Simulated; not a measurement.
# V2P2Na2O10, a composed functional: a self-consistent calculation at fixed positions

Program: an electronic-structure code (development build), plane waves with its own PAW datasets. The cell is strained, with displaced atoms. It was generated, and needn't be a real material.

## Input

Lengths are in Å, energies in eV and positions fractional. Keys for the starting density, mixing and convergence are left out.

```yaml
crystal:
  lattice:
    - [6.493192, 0.050799, 0.074139]
    - [0.065851, 8.695738, 0.007172]
    - [-2.946812, -0.018167, 6.352125]
  atoms:
    - { symbol: V, position: [0.744, 0.264347, 0.018351] }
    - { symbol: V, position: [0.253951, 0.769589, 0.958781] }
    - { symbol: P, position: [0.243299, 0.432117, 0.252264] }
    - { symbol: P, position: [0.751118, 0.933034, 0.745157] }
    - { symbol: Na, position: [0.247348, 0.405776, 0.720006] }
    - { symbol: Na, position: [0.748198, 0.914091, 0.281561] }
    - { symbol: O, position: [0.745208, 0.178101, 0.746506] }
    - { symbol: O, position: [0.25905, 0.679223, 0.247946] }
    - { symbol: O, position: [0.849605, 0.04163, 0.132706] }
    - { symbol: O, position: [0.154794, 0.53805, 0.878651] }
    - { symbol: O, position: [0.059571, 0.325373, 0.092552] }
    - { symbol: O, position: [0.935073, 0.833137, 0.896563] }
    - { symbol: O, position: [0.648552, 0.463722, 0.865798] }
    - { symbol: O, position: [0.346504, 0.969366, 0.125064] }
    - { symbol: O, position: [0.430206, 0.183321, 0.895048] }
    - { symbol: O, position: [0.571626, 0.68264, 0.099981] }
kpoints:
  mp_grid: { grid: [3, 2, 3], shift: [0.0, 0.0, 0.5] }
magnetization:
  spin_polarized: false
scf:
  occupations: { method: methfessel_paxton, width: 0.0634 }
  lower_state_search: "off"
hamiltonian:
  pseudopotentials: { kind: paw }
  xc: { exchange: r2scan, correlation: pbe }
basis:
  ecutwfc: 500
```

## Result

- Free energy: -15994.9290 eV per cell, -999.6831 eV per atom (its zero depends on the PAW datasets)
- Energy extrapolated to zero smearing: -15994.9252 eV per cell
- Valence electrons: 114
- k-points at the start of the run: 10
- Spin: not polarised

Electrons near each atom are the smooth valence density's integral over a sphere (radii in Å: V 1.40, P 1.39, Na 1.40, O 0.95). The spheres may overlap, only waves up to 11 Å⁻¹ are summed, and the values aren't ionic charges.

| Atom | Electrons |
|---|---|
| V 1 | 12.26 |
| V 2 | 12.03 |
| P 3 | 5.01 |
| P 4 | 5.40 |
| Na 5 | 8.71 |
| Na 6 | 8.75 |
| O 7 | 5.45 |
| O 8 | 5.40 |
| O 9 | 5.52 |
| O 10 | 5.50 |
| O 11 | 5.81 |
| O 12 | 5.88 |
| O 13 | 5.40 |
| O 14 | 5.38 |
| O 15 | 5.41 |
| O 16 | 5.38 |

Long-wave Fourier components of the smooth valence density, as its integral over the cell times exp(-iG·r), in electrons:

| h k l | d, Å | Re | Im |
|---|---|---|---|
| 0 1 0 | 8.695 | 0.89 | -0.93 |
| 0 0 1 | 6.385 | 53.3 | 1.95 |
| 1 0 0 | 5.921 | -1.18 | 0.04 |
| 1 0 -1 | 5.649 | -1.85 | -0.28 |
| 0 1 1 | 5.150 | 12.3 | -12.5 |
| 0 1 -1 | 5.143 | -12.1 | 11.6 |
| 1 1 0 | 4.928 | 15.9 | 21.0 |
| 1 -1 0 | 4.861 | -15.4 | 21.4 |
| 1 1 -1 | 4.765 | 30.4 | -5.90 |
| 1 -1 -1 | 4.710 | -31.2 | -3.68 |
| 0 2 0 | 4.348 | -9.50 | 13.2 |
| 1 0 1 | 3.657 | 3.22 | -0.56 |
| 0 2 1 | 3.596 | -17.3 | -0.47 |
| 0 2 -1 | 3.591 | -14.3 | 3.30 |

This state isn't known to be the ground state.
